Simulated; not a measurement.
# F8Ba2Cu2, PBE: a self-consistent calculation at fixed positions

Program: an electronic-structure code (development build), plane waves with its own PAW datasets. The cell is strained, with displaced atoms. It was generated, and needn't be a real material.

## Input

Lengths are in Å, energies in eV and positions fractional. Keys for the starting density, mixing and convergence are left out.

```yaml
crystal:
  lattice:
    - [4.466857, 0.001786, 0.00363]
    - [2.230641, -6.971766, 0.001625]
    - [-0.004502, -0.000151, -5.540856]
  atoms:
    - { symbol: F, position: [0.920821, 0.135215, 0.970819] }
    - { symbol: F, position: [0.092624, 0.850615, 0.467884] }
    - { symbol: F, position: [0.505971, 0.044781, 0.661409] }
    - { symbol: F, position: [0.519174, 0.949158, 0.136451] }
    - { symbol: F, position: [0.302276, 0.394414, 0.729166] }
    - { symbol: F, position: [0.683479, 0.625067, 0.248789] }
    - { symbol: F, position: [0.331259, 0.317492, 0.254212] }
    - { symbol: F, position: [0.660915, 0.640376, 0.744144] }
    - { symbol: Ba, position: [0.194824, 0.72628, 0.028616] }
    - { symbol: Ba, position: [0.878366, 0.284118, 0.505665] }
    - { symbol: Cu, position: [0.416759, 0.183331, 0.967446] }
    - { symbol: Cu, position: [0.619649, 0.807251, 0.485481] }
kpoints:
  mp_grid: { grid: [4, 3, 3], shift: [0.0, 0.0, 0.0] }
magnetization:
  spin_polarized: false
scf:
  occupations: { method: fermi_dirac }
  lower_state_search: "off"
hamiltonian:
  pseudopotentials: { kind: paw }
  xc: pbe
basis:
  ecutwfc: 420
```

## Result

- Free energy: -31625.4949 eV per cell, -2635.4579 eV per atom (its zero depends on the PAW datasets)
- Energy extrapolated to zero smearing: -31625.4034 eV per cell
- Valence electrons: 114
- k-points at the start of the run: 19
- Spin: not polarised

Electrons near each atom are the smooth valence density's integral over a sphere (radii in Å: F 0.96, Ba 1.40, Cu 1.40). The spheres may overlap, only waves up to 11 Å⁻¹ are summed, and the values aren't ionic charges.

| Atom | Electrons |
|---|---|
| F 1 | 6.68 |
| F 2 | 6.68 |
| F 3 | 6.72 |
| F 4 | 6.72 |
| F 5 | 6.71 |
| F 6 | 6.76 |
| F 7 | 6.74 |
| F 8 | 6.73 |
| Ba 9 | 7.39 |
| Ba 10 | 7.34 |
| Cu 11 | 19.09 |
| Cu 12 | 19.08 |

Long-wave Fourier components of the smooth valence density, as the integral over the cell of the density times exp(-iG·r), in electrons:

| h k l | d, Å | Re | Im |
|---|---|---|---|
| 0 1 0 | 6.973 | 14.8 | 0.80 |
| 0 0 1 | 5.541 | -0.76 | 1.40 |
| 0 1 1 | 4.338 | 11.3 | -26.0 |
| 0 1 -1 | 4.338 | -5.02 | -25.3 |
| 1 0 0 | 4.255 | -32.6 | 1.74 |
| 1 1 0 | 4.253 | -30.1 | 0.18 |
| 0 2 0 | 3.486 | -26.5 | -2.15 |
| 1 0 -1 | 3.377 | -5.05 | -15.3 |
| 1 1 -1 | 3.376 | 6.81 | 15.0 |
| 1 0 1 | 3.372 | -1.81 | -19.6 |
| 1 1 1 | 3.371 | -1.68 | 14.0 |
| 1 -1 0 | 3.222 | 12.5 | 1.15 |
| 1 2 0 | 3.220 | 13.5 | 4.60 |
| 0 2 1 | 2.951 | 11.1 | -25.4 |

This state isn't known to be the ground state.
